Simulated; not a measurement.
# Ba6Mo6Ag, a composed functional: a self-consistent calculation at fixed positions

Program: an electronic-structure code (development build), plane waves with its own PAW datasets. The cell is a known structure type with other elements put in, at an estimated volume. It was generated, and needn't be a real material.

## Input

Lengths are in Å, energies in eV and positions fractional. Keys for the starting density, mixing and convergence are left out.

```yaml
crystal:
  lattice:
    - [0.0, 4.751427, 0.0]
    - [9.041702, -2.375714, 0.0]
    - [4.550334, 0.0, -8.294158]
  atoms:
    - { symbol: Ba, position: [0.88622, 0.77244, 0.64195] }
    - { symbol: Ba, position: [0.11378, 0.22756, 0.35805] }
    - { symbol: Mo, position: [0.71559, 0.43118, 0.6898] }
    - { symbol: Mo, position: [0.28441, 0.56882, 0.3102] }
    - { symbol: Ag, position: [0.0, 0.0, 0.0] }
    - { symbol: Mo, position: [0.84841, 0.69682, 0.37681] }
    - { symbol: Mo, position: [0.15159, 0.30318, 0.62319] }
    - { symbol: Ba, position: [0.81636, 0.63272, 0.09872] }
    - { symbol: Ba, position: [0.18364, 0.36728, 0.90128] }
    - { symbol: Ba, position: [0.53957, 0.07914, 0.74738] }
    - { symbol: Ba, position: [0.46043, 0.92086, 0.25262] }
    - { symbol: Mo, position: [0.68426, 0.36852, 0.4315] }
    - { symbol: Mo, position: [0.31574, 0.63148, 0.5685] }
kpoints:
  mp_grid: { grid: [4, 3, 2], shift: [0.5, 0.0, 0.5] }
magnetization:
  spin_polarized: false
scf:
  occupations: { method: fermi_dirac }
  lower_state_search: "off"
hamiltonian:
  pseudopotentials: { kind: paw }
  xc: { exchange: rpbe, correlation: lyp }
basis:
  ecutwfc: 420
```

## Result

- Free energy: -73068.9087 eV per cell, -5620.6853 eV per atom (its zero depends on the PAW datasets)
- Energy extrapolated to zero smearing: -73068.5853 eV per cell
- Valence electrons: 163
- k-points at the start of the run: 12
- Spin: not polarised

Electrons near each atom are the smooth valence density's integral over a sphere (radii in Å: Ba 1.40, Mo 1.40, Ag 1.40). The spheres may overlap, only waves up to 11 Å⁻¹ are summed, and the values aren't ionic charges.

| Atom | Electrons |
|---|---|
| Ba 1 | 7.66 |
| Ba 2 | 7.66 |
| Mo 3 | 12.87 |
| Mo 4 | 12.87 |
| Ag 5 | 18.18 |
| Mo 6 | 12.87 |
| Mo 7 | 12.87 |
| Ba 8 | 7.63 |
| Ba 9 | 7.63 |
| Ba 10 | 7.63 |
| Ba 11 | 7.63 |
| Mo 12 | 12.90 |
| Mo 13 | 12.90 |

Long-wave Fourier components of the smooth valence density, as its integral over the cell times exp(-iG·r), in electrons:

| h k l | d, Å | Re | Im |
|---|---|---|---|
| 0 0 1 | 8.294 | -30.6 | 0.00 |
| 0 1 1 | 7.951 | 58.7 | 0.00 |
| 0 1 0 | 7.927 | -25.3 | 0.00 |
| 0 1 2 | 4.725 | 12.6 | 0.00 |
| 0 1 -1 | 4.710 | 15.8 | 0.00 |
| 1 0 0 | 4.551 | 17.3 | 0.00 |
| 1 -1 0 | 4.551 | 17.3 | 0.00 |
| 0 2 1 | 4.521 | 15.6 | 0.00 |
| 1 0 1 | 4.245 | 12.9 | 0.00 |
| 1 -1 -1 | 4.245 | 12.9 | 0.00 |
| 0 0 2 | 4.147 | 4.35 | 0.00 |
| 0 2 2 | 3.975 | 0.47 | 0.00 |
| 0 2 0 | 3.964 | 5.25 | 0.00 |
| 1 0 -1 | 3.776 | 15.3 | 0.00 |

This state isn't known to be the ground state.
